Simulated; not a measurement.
# Cu2Ag2S4, PBE with spin-orbit coupling: a self-consistent calculation at fixed positions

Program: an electronic-structure code (development build), plane waves with its own PAW datasets. The cell is a known structure type with other elements put in, then strained and with its atoms displaced. It was generated, and needn't be a real material.

## Input

Lengths are in Å, energies in eV and positions fractional. Keys for the starting density, mixing and convergence are left out.

```yaml
crystal:
  lattice:
    - [0.100802, 5.546683, -0.082574]
    - [5.294281, 0.100802, -0.01186]
    - [2.709154, 2.904589, -5.483583]
  atoms:
    - { symbol: Cu, position: [0.99021, 0.960881, 0.04868], spin: 1, spin_axis: [0.40011, 0.42898, -0.80987] }
    - { symbol: Cu, position: [0.736042, 0.282727, 0.490538], spin: 1, spin_axis: [0.40011, 0.42898, -0.80987] }
    - { symbol: Ag, position: [0.548766, 0.509685, 0.007749] }
    - { symbol: Ag, position: [0.261773, 0.745821, 0.501784] }
    - { symbol: S, position: [0.393074, 0.377047, 0.75707] }
    - { symbol: S, position: [0.61622, 0.106486, 0.213483] }
    - { symbol: S, position: [0.846501, 0.874091, 0.787334] }
    - { symbol: S, position: [0.106448, 0.587715, 0.293497] }
kpoints:
  mp_grid: { grid: [4, 4, 4], shift: [0.0, 0.0, 0.0] }
magnetization:
  noncollinear: true
  spin_orbit: true
scf:
  occupations: { method: fermi_dirac }
hamiltonian:
  pseudopotentials: { kind: paw_fr }
  xc: pbe
basis:
  ecutwfc: 420
```

## Result

- Free energy: -32043.3810 eV per cell, -4005.4226 eV per atom (its zero depends on the PAW datasets)
- Energy extrapolated to zero smearing: -32043.2756 eV per cell
- Valence electrons: 100
- k-points at the start of the run: 64
- Spin: spinor wavefunctions, with every site's spin moment under 0.01 μB

Electrons near each atom are the smooth valence density's integral over a sphere (radii in Å: Cu 1.40, Ag 1.40, S 1.32). The spheres may overlap, only waves up to 11 Å⁻¹ are summed, and the values aren't ionic charges.

| Atom | Electrons |
|---|---|
| Cu 1 | 18.60 |
| Cu 2 | 18.63 |
| Ag 3 | 18.60 |
| Ag 4 | 18.31 |
| S 5 | 5.37 |
| S 6 | 5.65 |
| S 7 | 5.52 |
| S 8 | 5.47 |

Long-wave Fourier components of the smooth valence density, as its integral over the cell times exp(-iG·r), in electrons:

| h k l | d, Å | Re | Im |
|---|---|---|---|
| 0 0 1 | 5.434 | 0.28 | -6.65 |
| 1 0 1 | 4.997 | 3.46 | 1.71 |
| 1 0 0 | 4.879 | -1.75 | 7.84 |
| 0 1 1 | 4.764 | 5.71 | 0.97 |
| 0 1 0 | 4.751 | -3.71 | 4.08 |
| 1 1 1 | 3.900 | -1.46 | -1.55 |
| 1 -1 0 | 3.758 | -0.01 | -8.65 |
| 1 1 2 | 3.204 | 53.6 | -22.1 |
| 1 1 0 | 3.134 | 52.1 | 8.28 |
| 1 -1 1 | 3.117 | 53.2 | 3.75 |
| 1 0 2 | 3.075 | -1.92 | 0.98 |
| 1 -1 -1 | 3.066 | 54.5 | -8.82 |
| 0 1 2 | 2.994 | -1.99 | -6.06 |
| 1 0 -1 | 2.992 | 2.21 | 8.43 |

This state isn't known to be the ground state.
